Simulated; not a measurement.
# NiBaEu2O4, a composed functional: a self-consistent calculation at fixed positions

Program: an electronic-structure code (development build), plane waves with its own PAW datasets. The cell is a crystal's, with a point defect. It was generated, and needn't be a real material.

## Input

Lengths are in Å, energies in eV and positions fractional. Keys for the starting density, mixing and convergence are left out.

```yaml
crystal:
  lattice:
    - [0.00972, 5.926089, 0.012476]
    - [3.864914, 0.00634, 0.000464]
    - [1.936618, 2.953946, -5.841224]
  atoms:
    - { symbol: Ni, position: [0.501937, 0.511401, 0.012108] }
    - { symbol: Ba, position: [0.003214, 0.015915, 0.994089] }
    - { symbol: Eu, position: [0.704029, 0.215784, 0.605986] }
    - { symbol: Eu, position: [0.305866, 0.808222, 0.410054] }
    - { symbol: O, position: [0.572068, 0.346046, 0.342786] }
    - { symbol: O, position: [0.919988, 0.665072, 0.644826] }
    - { symbol: O, position: [0.457024, 0.662749, 0.643005] }
    - { symbol: O, position: [0.5134, 0.985713, 0.989861] }
kpoints:
  mp_grid: { grid: [4, 5, 3], shift: [0.5, 0.0, 0.0] }
magnetization:
  spin_polarized: false
scf:
  occupations: { method: fermi_dirac }
  lower_state_search: standard
hamiltonian:
  pseudopotentials: { kind: paw }
  xc: { exchange: r2scan, correlation: pbesol }
total_charge: -2
basis:
  ecutwfc: 500
```

## Result

- Free energy: -31655.9723 eV per cell, -3956.9965 eV per atom (its zero depends on the PAW datasets)
- Energy extrapolated to zero smearing: -31655.8818 eV per cell
- Valence electrons: 88
- k-points at the start of the run: 30
- Spin: not polarised

Electrons near each atom are the smooth valence density's integral over a sphere (radii in Å: Ni 1.38, Ba 1.40, Eu 1.40, O 0.95). The spheres may overlap, only waves up to 11 Å⁻¹ are summed, and the values aren't ionic charges.

| Atom | Electrons |
|---|---|
| Ni 1 | 18.04 |
| Ba 2 | 7.50 |
| Eu 3 | 15.12 |
| Eu 4 | 15.22 |
| O 5 | 5.75 |
| O 6 | 5.78 |
| O 7 | 5.80 |
| O 8 | 5.84 |

Long-wave Fourier components of the smooth valence density, as its integral over the cell times exp(-iG·r), in electrons:

| h k l | d, Å | Re | Im |
|---|---|---|---|
| 0 0 1 | 5.848 | -3.94 | 4.58 |
| 1 0 0 | 5.295 | -29.2 | 4.32 |
| 1 0 1 | 5.277 | -19.0 | 4.02 |
| 0 1 0 | 3.670 | -7.09 | 4.99 |
| 0 1 1 | 3.670 | -3.65 | -2.92 |
| 1 0 -1 | 3.263 | 3.68 | -5.15 |
| 1 0 2 | 3.251 | 2.10 | -4.42 |
| 1 1 1 | 3.242 | -6.67 | -4.28 |
| 1 -1 0 | 3.232 | -5.43 | -3.67 |
| 2 0 1 | 2.963 | 26.8 | -3.13 |
| 0 0 2 | 2.924 | 23.3 | -6.52 |
| 1 1 0 | 2.838 | 30.1 | -1.68 |
| 1 1 2 | 2.833 | 22.3 | -3.52 |
| 1 -1 -1 | 2.832 | 29.0 | 6.54 |

This state isn't known to be the ground state.
